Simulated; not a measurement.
# Li2Te, a composed functional: a self-consistent calculation at fixed positions

Program: an electronic-structure code (development build), plane waves with its own PAW datasets. The cell matches entry 1010875 of the Crystallography Open Database, at 1.017 times its volume per atom.

## Input

Lengths are in Å, energies in eV and positions fractional. Keys for the starting density, mixing and convergence are left out.

```yaml
crystal:
  lattice:
    - [0.0, 3.269919, 3.269919]
    - [3.269919, 0.0, 3.269919]
    - [3.269919, 3.269919, 0.0]
  atoms:
    - { symbol: Li, position: [0.25, 0.25, 0.25] }
    - { symbol: Li, position: [0.75, 0.75, 0.75] }
    - { symbol: Te, position: [0.0, 0.0, 0.0] }
kpoints:
  mp_grid: { grid: [3, 3, 3], shift: [0, 0, 0] }
magnetization:
  spin_polarized: false
scf:
  occupations: { method: fermi_dirac }
hamiltonian:
  pseudopotentials: { kind: paw }
  xc:
    exchange: pbe
    correlation: pbe
    exx: [{ coeff: 0.346, omega: 0.494 }, { coeff: 0.127 }]
basis:
  ecutwfc: 420
```

## Result

The hybrid ran on the mesh above. Its free energy and density were then corrected to a 5×5×5 mesh, by adding the change that a PBE run showed between the two meshes.

- Free energy: -7398.6184 eV per cell, -2466.2061 eV per atom (its zero depends on the PAW datasets)
- Valence electrons: 22
- k-points at the start of the run: 4
- Spin: not polarised

Electrons near each atom are the smooth valence density's integral over a sphere (radii in Å: Li 1.40, Te 1.40). The spheres may overlap, only waves up to 11 Å⁻¹ are summed, and the values aren't ionic charges.

| Atom | Electrons |
|---|---|
| Li 1 | 2.59 |
| Li 2 | 2.59 |
| Te 3 | 14.25 |

Long-wave Fourier components of the smooth valence density, as its integral over the cell times exp(-iG·r), in electrons:

| h k l | d, Å | Re | Im |
|---|---|---|---|
| 0 0 1 | 3.776 | 11.3 | 0.00 |
| 0 1 0 | 3.776 | 11.3 | 0.00 |
| 1 0 0 | 3.776 | 11.3 | 0.00 |
| 1 1 1 | 3.776 | 11.3 | 0.00 |
| 0 1 1 | 3.270 | 6.34 | 0.00 |
| 1 0 1 | 3.270 | 6.34 | 0.00 |
| 1 1 0 | 3.270 | 6.34 | 0.00 |
| 0 1 -1 | 2.312 | 10.3 | 0.00 |
| 1 0 -1 | 2.312 | 10.3 | 0.00 |
| 1 1 2 | 2.312 | 10.3 | 0.00 |
| 1 2 1 | 2.312 | 10.3 | 0.00 |
| 1 -1 0 | 2.312 | 10.3 | 0.00 |
| 2 1 1 | 2.312 | 10.3 | 0.00 |
| 0 1 2 | 1.972 | 5.78 | 0.00 |

This state isn't known to be the ground state.
